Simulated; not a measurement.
# Fe2Ti2O6, PBE: a self-consistent calculation at fixed positions

Program: an electronic-structure code (development build), plane waves with its own PAW datasets. The cell is disordered. It was generated, and needn't be a real material.

## Input

Lengths are in Å, energies in eV and positions fractional. Keys for the starting density, mixing and convergence are left out.

```yaml
crystal:
  lattice:
    - [5.029857, -0.197665, 0.402563]
    - [0.466918, 4.637268, 0.542709]
    - [-0.282281, 0.699275, 4.626088]
  atoms:
    - { symbol: Fe, position: [0.475659, 0.665544, 0.574659] }
    - { symbol: Fe, position: [0.826442, 0.004463, 0.328483] }
    - { symbol: Ti, position: [0.478335, 0.089799, 0.872752] }
    - { symbol: Ti, position: [0.001291, 0.429377, 0.561195] }
    - { symbol: O, position: [0.624658, 0.630714, 0.159116] }
    - { symbol: O, position: [0.243638, 0.025564, 0.304908] }
    - { symbol: O, position: [0.089821, 0.857062, 0.031764] }
    - { symbol: O, position: [0.861412, 0.783722, 0.801199] }
    - { symbol: O, position: [0.896437, 0.441794, 0.063832] }
    - { symbol: O, position: [0.210845, 0.541154, 0.948681] }
kpoints:
  mp_grid: { grid: [4, 4, 4], shift: [0.5, 0.0, 0.0] }
magnetization:
  spin_polarized: false
scf:
  occupations: { method: fermi_dirac }
  lower_state_search: "off"
hamiltonian:
  pseudopotentials: { kind: paw }
  xc: pbe
basis:
  ecutwfc: 420
```

## Result

- Free energy: -17346.9727 eV per cell, -1734.6973 eV per atom (its zero depends on the PAW datasets)
- Energy extrapolated to zero smearing: -17346.8124 eV per cell
- Valence electrons: 92
- k-points at the start of the run: 32
- Spin: not polarised

Electrons near each atom are the smooth valence density's integral over a sphere (radii in Å: Fe 1.40, Ti 1.40, O 0.95). The spheres may overlap, only waves up to 11 Å⁻¹ are summed, and the values aren't ionic charges.

| Atom | Electrons |
|---|---|
| Fe 1 | 15.66 |
| Fe 2 | 15.68 |
| Ti 3 | 10.67 |
| Ti 4 | 10.67 |
| O 5 | 5.48 |
| O 6 | 5.49 |
| O 7 | 5.50 |
| O 8 | 5.54 |
| O 9 | 5.52 |
| O 10 | 5.52 |

Long-wave Fourier components of the smooth valence density, as its integral over the cell times exp(-iG·r), in electrons:

| h k l | d, Å | Re | Im |
|---|---|---|---|
| 1 0 0 | 5.037 | 2.46 | 6.54 |
| 0 0 1 | 4.531 | -3.32 | -1.49 |
| 0 1 0 | 4.526 | 2.20 | 13.9 |
| 0 1 1 | 3.711 | -0.37 | -15.3 |
| 1 1 0 | 3.488 | -2.34 | -2.24 |
| 1 0 -1 | 3.378 | -5.48 | 5.54 |
| 1 0 1 | 3.360 | 10.7 | -13.2 |
| 1 -1 0 | 3.257 | 0.43 | 12.0 |
| 1 1 1 | 3.065 | -8.23 | -0.23 |
| 1 -1 -1 | 2.916 | -7.77 | -12.0 |
| 0 1 -1 | 2.858 | 5.28 | 9.25 |
| 1 1 -1 | 2.537 | -4.54 | 18.4 |
| 2 0 0 | 2.519 | 10.8 | 11.2 |
| 1 -1 1 | 2.438 | -3.52 | -25.6 |

This state isn't known to be the ground state.
